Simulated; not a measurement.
# S8P8, PBE: a self-consistent calculation at fixed positions

Program: an electronic-structure code (development build), plane waves with its own PAW datasets. The cell matches entry 2106562 of the Crystallography Open Database, at 1.039 times its volume per atom.

## Input

Lengths are in Å, energies in eV and positions fractional. Keys for the starting density, mixing and convergence are left out.

```yaml
crystal:
  lattice:
    - [4.948122, 4.581481, 0.0]
    - [4.948122, -4.581481, 0.0]
    - [1.942899, 0.0, -8.642405]
  atoms:
    - { symbol: S, position: [0.538, 0.462, 0.25] }
    - { symbol: S, position: [0.462, 0.538, 0.75] }
    - { symbol: P, position: [0.5362, 0.764, 0.13] }
    - { symbol: P, position: [0.236, 0.4638, 0.37] }
    - { symbol: P, position: [0.4638, 0.236, 0.87] }
    - { symbol: P, position: [0.764, 0.5362, 0.63] }
    - { symbol: S, position: [0.0508, 0.9492, 0.25] }
    - { symbol: S, position: [0.9492, 0.0508, 0.75] }
    - { symbol: S, position: [0.4905, 0.9015, 0.3343] }
    - { symbol: S, position: [0.0985, 0.5095, 0.1657] }
    - { symbol: S, position: [0.5095, 0.0985, 0.6657] }
    - { symbol: S, position: [0.9015, 0.4905, 0.8343] }
    - { symbol: P, position: [0.2007, 0.7959, 0.4334] }
    - { symbol: P, position: [0.2041, 0.7993, 0.0666] }
    - { symbol: P, position: [0.7993, 0.2041, 0.5666] }
    - { symbol: P, position: [0.7959, 0.2007, 0.9334] }
kpoints:
  mp_grid: { grid: [3, 3, 2], shift: [0.5, 0.5, 0.5] }
magnetization:
  spin_polarized: false
scf:
  occupations: { method: fermi_dirac, width: 0.0369 }
  lower_state_search: "off"
hamiltonian:
  pseudopotentials: { kind: paw }
  xc: pbe
basis:
  ecutwfc: 420
```

## Result

- Free energy: -13264.1311 eV per cell, -829.0082 eV per atom (its zero depends on the PAW datasets)
- Energy extrapolated to zero smearing: -13264.1311 eV per cell
- Valence electrons: 88
- k-points at the start of the run: 6
- Spin: not polarised

Electrons near each atom are the smooth valence density's integral over a sphere (radii in Å: S 1.32, P 1.39). The spheres may overlap, only waves up to 11 Å⁻¹ are summed, and the values aren't ionic charges.

| Atom | Electrons |
|---|---|
| S 1 | 5.44 |
| S 2 | 5.44 |
| P 3 | 4.70 |
| P 4 | 4.70 |
| P 5 | 4.70 |
| P 6 | 4.70 |
| S 7 | 5.45 |
| S 8 | 5.45 |
| S 9 | 5.46 |
| S 10 | 5.46 |
| S 11 | 5.46 |
| S 12 | 5.46 |
| P 13 | 4.71 |
| P 14 | 4.71 |
| P 15 | 4.71 |
| P 16 | 4.71 |

Long-wave Fourier components of the smooth valence density, as its integral over the cell times exp(-iG·r), in electrons:

| h k l | d, Å | Re | Im |
|---|---|---|---|
| 0 1 0 | 6.646 | -4.39 | 0.00 |
| 1 0 0 | 6.646 | -4.39 | 0.00 |
| 0 1 1 | 5.701 | 12.6 | 0.00 |
| 1 0 1 | 5.701 | -12.6 | 0.00 |
| 0 1 -1 | 4.922 | -17.4 | 0.00 |
| 1 0 -1 | 4.922 | 17.4 | 0.00 |
| 1 1 0 | 4.828 | 12.7 | 0.00 |
| 1 -1 0 | 4.582 | -8.39 | 0.00 |
| 0 0 2 | 4.321 | -16.7 | 0.00 |
| 1 -1 1 | 4.048 | 4.29 | 0.00 |
| 1 -1 -1 | 4.048 | -4.29 | 0.00 |
| 0 1 2 | 3.902 | 6.08 | 0.00 |
| 1 0 2 | 3.902 | 6.08 | 0.00 |
| 1 1 2 | 3.641 | -3.38 | 0.00 |

This state isn't known to be the ground state.
